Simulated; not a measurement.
# PFe5, r2SCAN: a self-consistent calculation at fixed positions

Program: an electronic-structure code (development build), plane waves with its own PAW datasets. The cell is a known structure type with other elements put in, at an estimated volume. It was generated, and needn't be a real material.

## Input

Lengths are in Å, energies in eV and positions fractional. Keys for the starting density, mixing and convergence are left out.

```yaml
crystal:
  lattice:
    - [2.377581, 4.118089, 0.0]
    - [-2.377581, 4.118089, 0.0]
    - [0.0, 0.0, 4.009103]
  atoms:
    - { symbol: P, position: [0.0, 0.0, 0.0] }
    - { symbol: Fe, position: [0.3333, 0.3334, 0.0] }
    - { symbol: Fe, position: [0.6666, 0.6667, 0.0] }
    - { symbol: Fe, position: [0.5, 0.5, 0.5] }
    - { symbol: Fe, position: [0.5, 0.0, 0.5] }
    - { symbol: Fe, position: [0.0, 0.5, 0.5] }
kpoints:
  mp_grid: { grid: [5, 5, 5], shift: [0.0, 0.0, 0.5] }
magnetization:
  spin_polarized: false
scf:
  occupations: { method: methfessel_paxton, width: 0.0391 }
  lower_state_search: "off"
hamiltonian:
  pseudopotentials: { kind: paw }
  xc: r2scan
basis:
  ecutwfc: 500
```

## Result

- Free energy: -23180.1899 eV per cell, -3863.3650 eV per atom (its zero depends on the PAW datasets)
- Energy extrapolated to zero smearing: -23180.1892 eV per cell
- Valence electrons: 85
- k-points at the start of the run: 27
- Spin: not polarised

Electrons near each atom are the smooth valence density's integral over a sphere (radii in Å: P 1.39, Fe 1.40). The spheres may overlap, only waves up to 11 Å⁻¹ are summed, and the values aren't ionic charges.

| Atom | Electrons |
|---|---|
| P 1 | 4.10 |
| Fe 2 | 15.92 |
| Fe 3 | 15.92 |
| Fe 4 | 16.04 |
| Fe 5 | 16.04 |
| Fe 6 | 16.04 |

Long-wave Fourier components of the smooth valence density, as its integral over the cell times exp(-iG·r), in electrons:

| h k l | d, Å | Re | Im |
|---|---|---|---|
| 0 1 0 | 4.118 | -23.6 | 0.00 |
| 1 0 0 | 4.118 | -23.6 | 0.00 |
| 1 1 0 | 4.118 | -23.6 | 0.00 |
| 0 0 1 | 4.009 | -10.4 | 0.00 |
| 0 1 1 | 2.873 | 1.51 | 0.00 |
| 0 1 -1 | 2.873 | 1.51 | 0.00 |
| 1 0 1 | 2.873 | 1.51 | 0.00 |
| 1 0 -1 | 2.873 | 1.51 | 0.00 |
| 1 1 1 | 2.873 | 1.51 | 0.00 |
| 1 1 -1 | 2.873 | 1.51 | 0.00 |
| 1 -1 0 | 2.378 | 10.6 | 0.01 |
| 1 2 0 | 2.378 | 10.6 | -0.01 |
| 2 1 0 | 2.378 | 10.6 | 0.01 |
| 0 2 0 | 2.059 | 17.5 | 0.01 |

This state isn't known to be the ground state.
